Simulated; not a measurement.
# CdHgO2, revPBE: a self-consistent calculation at fixed positions

Program: an electronic-structure code (development build), plane waves with its own PAW datasets. The cell is disordered. It was generated, and needn't be a real material.

## Input

Lengths are in Å, energies in eV and positions fractional. Keys for the starting density, mixing and convergence are left out.

```yaml
crystal:
  lattice:
    - [3.701462, -0.672795, 0.45192]
    - [-0.134703, 4.77453, -0.300153]
    - [-0.055659, 0.199416, 3.416212]
  atoms:
    - { symbol: Cd, position: [0.628255, 0.901267, 0.505486] }
    - { symbol: Hg, position: [0.23638, 0.230918, 0.016886] }
    - { symbol: O, position: [0.015659, 0.618057, 0.780774] }
    - { symbol: O, position: [0.774517, 0.452291, 0.286178] }
kpoints:
  mp_grid: { grid: [5, 4, 5], shift: [0.5, 0.5, 0.0] }
magnetization:
  spin_polarized: false
scf:
  occupations: { method: cold, width: 0.0537 }
  lower_state_search: "off"
hamiltonian:
  pseudopotentials: { kind: paw }
  xc: revpbe
basis:
  ecutwfc: 420
```

## Result

- Free energy: -23215.3740 eV per cell, -5803.8435 eV per atom (its zero depends on the PAW datasets)
- Energy extrapolated to zero smearing: -23215.3742 eV per cell
- Valence electrons: 52
- k-points at the start of the run: 50
- Spin: not polarised

Electrons near each atom are the smooth valence density's integral over a sphere (radii in Å: Cd 1.40, Hg 1.40, O 0.95). The spheres may overlap, only waves up to 11 Å⁻¹ are summed, and the values aren't ionic charges.

| Atom | Electrons |
|---|---|
| Cd 1 | 18.58 |
| Hg 2 | 18.56 |
| O 3 | 5.37 |
| O 4 | 5.39 |

Long-wave Fourier components of the smooth valence density, as its integral over the cell times exp(-iG·r), in electrons:

| h k l | d, Å | Re | Im |
|---|---|---|---|
| 0 1 0 | 4.676 | 6.54 | -4.40 |
| 1 0 0 | 3.687 | -3.59 | 0.83 |
| 0 0 1 | 3.407 | -1.01 | -0.87 |
| 1 -1 0 | 3.251 | 5.52 | 6.51 |
| 0 1 1 | 2.775 | -14.0 | -17.0 |
| 0 1 -1 | 2.733 | -3.08 | -18.9 |
| 1 1 0 | 2.635 | -24.9 | -0.99 |
| 1 0 1 | 2.628 | 12.8 | -17.8 |
| 1 -1 1 | 2.441 | 10.1 | -13.9 |
| 1 0 -1 | 2.393 | 6.66 | -21.5 |
| 0 2 0 | 2.338 | -2.60 | 6.50 |
| 1 -1 -1 | 2.272 | 12.0 | -8.35 |
| 1 -2 0 | 2.197 | 8.93 | 23.6 |
| 1 1 1 | 2.166 | -4.80 | -4.51 |

This state isn't known to be the ground state.
